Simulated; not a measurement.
# N4S4Sr2C4, PBE: a self-consistent calculation at fixed positions

Program: an electronic-structure code (development build), plane waves with its own PAW datasets. The cell is strained, with displaced atoms. It was generated, and needn't be a real material.

## Input

Lengths are in Å, energies in eV and positions fractional. Keys for the starting density, mixing and convergence are left out.

```yaml
crystal:
  lattice:
    - [4.865332, 3.460386, -0.030562]
    - [4.893372, -3.502072, 0.017535]
    - [0.193548, 0.058671, -8.590771]
  atoms:
    - { symbol: "N", position: [0.72026, 0.160001, 0.446487] }
    - { symbol: "N", position: [0.834527, 0.281349, 0.049692] }
    - { symbol: "N", position: [0.276333, 0.843325, 0.551881] }
    - { symbol: "N", position: [0.162451, 0.715552, 0.944597] }
    - { symbol: S, position: [0.247786, 0.347345, 0.326261] }
    - { symbol: S, position: [0.653288, 0.758582, 0.173973] }
    - { symbol: S, position: [0.758846, 0.648915, 0.673911] }
    - { symbol: S, position: [0.34828, 0.243572, 0.824522] }
    - { symbol: Sr, position: [0.092654, 0.903934, 0.249782] }
    - { symbol: Sr, position: [0.90452, 0.095806, 0.749634] }
    - { symbol: C, position: [0.523595, 0.238, 0.399057] }
    - { symbol: C, position: [0.761321, 0.476087, 0.105725] }
    - { symbol: C, position: [0.477082, 0.758008, 0.602592] }
    - { symbol: C, position: [0.245889, 0.517934, 0.898239] }
kpoints:
  mp_grid: { grid: [3, 3, 2], shift: [0.5, 0.0, 0.0] }
magnetization:
  spin_polarized: false
scf:
  occupations: { method: fermi_dirac }
  lower_state_search: "off"
hamiltonian:
  pseudopotentials: { kind: paw }
  xc: pbe
basis:
  ecutwfc: 420
```

## Result

- Free energy: -13242.1272 eV per cell, -945.8662 eV per atom (its zero depends on the PAW datasets)
- Energy extrapolated to zero smearing: -13242.1272 eV per cell
- Valence electrons: 80
- k-points at the start of the run: 10
- Spin: not polarised

Electrons near each atom are the smooth valence density's integral over a sphere (radii in Å: N 1.02, S 1.32, Sr 1.40, C 1.06). The spheres may overlap, only waves up to 11 Å⁻¹ are summed, and the values aren't ionic charges.

| Atom | Electrons |
|---|---|
| N 1 | 5.26 |
| N 2 | 5.22 |
| N 3 | 5.17 |
| N 4 | 5.25 |
| S 5 | 5.55 |
| S 6 | 5.52 |
| S 7 | 5.50 |
| S 8 | 5.57 |
| Sr 9 | 7.93 |
| Sr 10 | 7.93 |
| C 11 | 4.66 |
| C 12 | 4.58 |
| C 13 | 4.50 |
| C 14 | 4.66 |

Long-wave Fourier components of the smooth valence density, as the integral over the cell of the density times exp(-iG·r), in electrons:

| h k l | d, Å | Re | Im |
|---|---|---|---|
| 0 0 1 | 8.590 | -0.12 | 0.10 |
| 0 1 0 | 5.690 | 4.19 | -0.25 |
| 1 0 0 | 5.644 | 4.14 | 0.16 |
| 1 1 0 | 4.878 | 12.9 | 0.43 |
| 1 0 1 | 4.772 | 8.71 | 0.15 |
| 0 1 1 | 4.750 | -8.75 | -0.17 |
| 0 1 -1 | 4.738 | -8.69 | 0.16 |
| 1 0 -1 | 4.663 | 7.76 | 0.00 |
| 0 0 2 | 4.295 | -5.43 | 0.20 |
| 1 1 1 | 4.286 | 0.23 | 0.18 |
| 1 1 -1 | 4.199 | -0.22 | 0.01 |
| 1 -1 0 | 3.481 | -1.54 | -0.21 |
| 1 0 2 | 3.460 | 6.94 | -0.20 |
| 0 1 2 | 3.432 | 6.94 | -0.19 |

This state isn't known to be the ground state.
